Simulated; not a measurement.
# Er3Nd3Rh3, r2SCAN: a self-consistent calculation at fixed positions

Program: an electronic-structure code (development build), plane waves with its own PAW datasets. The cell is a known structure type with other elements put in, at an estimated volume. It was generated, and needn't be a real material.

## Input

Lengths are in Å, energies in eV and positions fractional. Keys for the starting density, mixing and convergence are left out.

```yaml
crystal:
  lattice:
    - [7.7088, 0.0, 0.0]
    - [-3.8544, 6.676021, 0.0]
    - [0.0, 0.0, 3.964437]
  atoms:
    - { symbol: Er, position: [0.585, 0.0, 0.5] }
    - { symbol: Er, position: [0.415, 0.415, 0.5] }
    - { symbol: Er, position: [0.0, 0.585, 0.5] }
    - { symbol: Nd, position: [0.245, 0.0, 0.0] }
    - { symbol: Nd, position: [0.755, 0.755, 0.0] }
    - { symbol: Nd, position: [0.0, 0.245, 0.0] }
    - { symbol: Rh, position: [0.0, 0.0, 0.5] }
    - { symbol: Rh, position: [0.3333, 0.6667, 0.0] }
    - { symbol: Rh, position: [0.6667, 0.3333, 0.0] }
kpoints:
  mp_grid: { grid: [3, 3, 5], shift: [0.0, 0.0, 0.0] }
magnetization:
  spin_polarized: false
scf:
  occupations: { method: fermi_dirac }
  lower_state_search: standard
hamiltonian:
  pseudopotentials: { kind: paw }
  xc: r2scan
basis:
  ecutwfc: 500
```

## Result

- Free energy: -77567.7233 eV per cell, -8618.6359 eV per atom (its zero depends on the PAW datasets)
- Energy extrapolated to zero smearing: -77566.7163 eV per cell
- Valence electrons: 159
- k-points at the start of the run: 23 (the crystal's symmetry wasn't imposed)
- Spin: not polarised

Electrons near each atom are the smooth valence density's integral over a sphere (radii in Å: Er 1.40, Nd 1.40, Rh 1.40). The spheres may overlap, only waves up to 11 Å⁻¹ are summed, and the values aren't ionic charges.

| Atom | Electrons |
|---|---|
| Er 1 | 20.04 |
| Er 2 | 20.04 |
| Er 3 | 20.04 |
| Nd 4 | 11.80 |
| Nd 5 | 11.80 |
| Nd 6 | 11.80 |
| Rh 7 | 16.64 |
| Rh 8 | 16.30 |
| Rh 9 | 16.30 |

Long-wave Fourier components of the smooth valence density, as its integral over the cell times exp(-iG·r), in electrons:

| h k l | d, Å | Re | Im |
|---|---|---|---|
| 0 1 0 | 6.676 | -1.87 | 0.00 |
| 1 0 0 | 6.676 | -1.87 | 0.00 |
| 1 -1 0 | 6.676 | -1.89 | 0.00 |
| 0 0 1 | 3.964 | -11.4 | 0.02 |
| 1 1 0 | 3.854 | 9.87 | 15.1 |
| 1 -2 0 | 3.854 | 9.87 | 15.1 |
| 2 -1 0 | 3.854 | 9.87 | -15.1 |
| 0 1 1 | 3.409 | -4.36 | 0.01 |
| 0 1 -1 | 3.409 | -4.36 | -0.01 |
| 1 0 1 | 3.409 | -4.36 | 0.01 |
| 1 0 -1 | 3.409 | -4.36 | -0.01 |
| 1 -1 1 | 3.409 | -4.37 | 0.01 |
| 1 -1 -1 | 3.409 | -4.37 | -0.01 |
| 0 2 0 | 3.338 | 23.0 | -0.01 |

This state isn't known to be the ground state.
